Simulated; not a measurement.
# Sc4Ba3O9, BLYP: a self-consistent calculation at fixed positions

Program: an electronic-structure code (development build), plane waves with its own PAW datasets. The cell is a known structure type with other elements put in, then strained and with its atoms displaced. It was generated, and needn't be a real material.

## Input

Lengths are in Å, energies in eV and positions fractional. Keys for the starting density, mixing and convergence are left out.

```yaml
crystal:
  lattice:
    - [2.878424, 5.032454, 0.01197]
    - [-2.958051, 5.078426, -0.028316]
    - [0.081666, -3.383207, 7.919695]
  atoms:
    - { symbol: Sc, position: [0.4562, 0.436626, 0.320816] }
    - { symbol: Ba, position: [0.015857, 0.980278, 0.996421] }
    - { symbol: Sc, position: [0.870078, 0.861734, 0.611575] }
    - { symbol: Ba, position: [0.163568, 0.174732, 0.523267] }
    - { symbol: Sc, position: [0.74694, 0.728445, 0.203849] }
    - { symbol: Sc, position: [0.313761, 0.323103, 0.950933] }
    - { symbol: Ba, position: [0.587208, 0.578601, 0.760791] }
    - { symbol: O, position: [0.136503, 0.032528, 0.760329] }
    - { symbol: O, position: [0.594726, 0.132533, 0.764712] }
    - { symbol: O, position: [0.029899, 0.589283, 0.766948] }
    - { symbol: O, position: [0.101451, 0.59841, 0.416534] }
    - { symbol: O, position: [0.706833, 0.124468, 0.424089] }
    - { symbol: O, position: [0.58381, 0.723424, 0.41868] }
    - { symbol: O, position: [0.04923, 0.485429, 0.110211] }
    - { symbol: O, position: [0.564989, 0.066744, 0.113803] }
    - { symbol: O, position: [0.479439, 0.572398, 0.099369] }
kpoints:
  mp_grid: { grid: [4, 4, 3], shift: [0.0, 0.0, 0.5] }
magnetization:
  spin_polarized: false
scf:
  occupations: { method: fermi_dirac }
  lower_state_search: "off"
hamiltonian:
  pseudopotentials: { kind: paw }
  xc: blyp
basis:
  ecutwfc: 420
```

## Result

- Free energy: -31624.8114 eV per cell, -1976.5507 eV per atom (its zero depends on the PAW datasets)
- Energy extrapolated to zero smearing: -31624.8114 eV per cell
- Valence electrons: 128
- k-points at the start of the run: 26
- Spin: not polarised

Electrons near each atom are the smooth valence density's integral over a sphere (radii in Å: Sc 1.40, Ba 1.40, O 0.95). The spheres may overlap, only waves up to 11 Å⁻¹ are summed, and the values aren't ionic charges.

| Atom | Electrons |
|---|---|
| Sc 1 | 10.11 |
| Ba 2 | 7.53 |
| Sc 3 | 10.06 |
| Ba 4 | 7.50 |
| Sc 5 | 10.36 |
| Sc 6 | 10.08 |
| Ba 7 | 7.42 |
| O 8 | 5.73 |
| O 9 | 5.73 |
| O 10 | 5.75 |
| O 11 | 5.69 |
| O 12 | 5.71 |
| O 13 | 5.71 |
| O 14 | 5.79 |
| O 15 | 5.73 |
| O 16 | 5.76 |

Long-wave Fourier components of the smooth valence density, as its integral over the cell times exp(-iG·r), in electrons:

| h k l | d, Å | Re | Im |
|---|---|---|---|
| 0 0 1 | 7.914 | 0.84 | -1.27 |
| 0 1 0 | 4.962 | -6.04 | 4.27 |
| 1 1 -1 | 4.947 | -4.89 | -2.91 |
| 1 0 0 | 4.922 | -4.27 | 4.27 |
| 0 1 -1 | 4.700 | -10.2 | -20.2 |
| 1 1 0 | 4.646 | -9.12 | 21.0 |
| 1 0 -1 | 4.606 | -9.80 | -22.3 |
| 0 0 2 | 3.957 | -2.24 | -1.15 |
| 1 1 -2 | 3.854 | 2.72 | -7.41 |
| 1 0 1 | 3.853 | 2.39 | 5.22 |
| 0 1 1 | 3.837 | 0.70 | 7.19 |
| 0 1 -2 | 3.495 | -2.33 | -1.27 |
| 1 1 1 | 3.455 | -1.89 | 2.98 |
| 1 0 -2 | 3.432 | -2.44 | -2.55 |

This state isn't known to be the ground state.
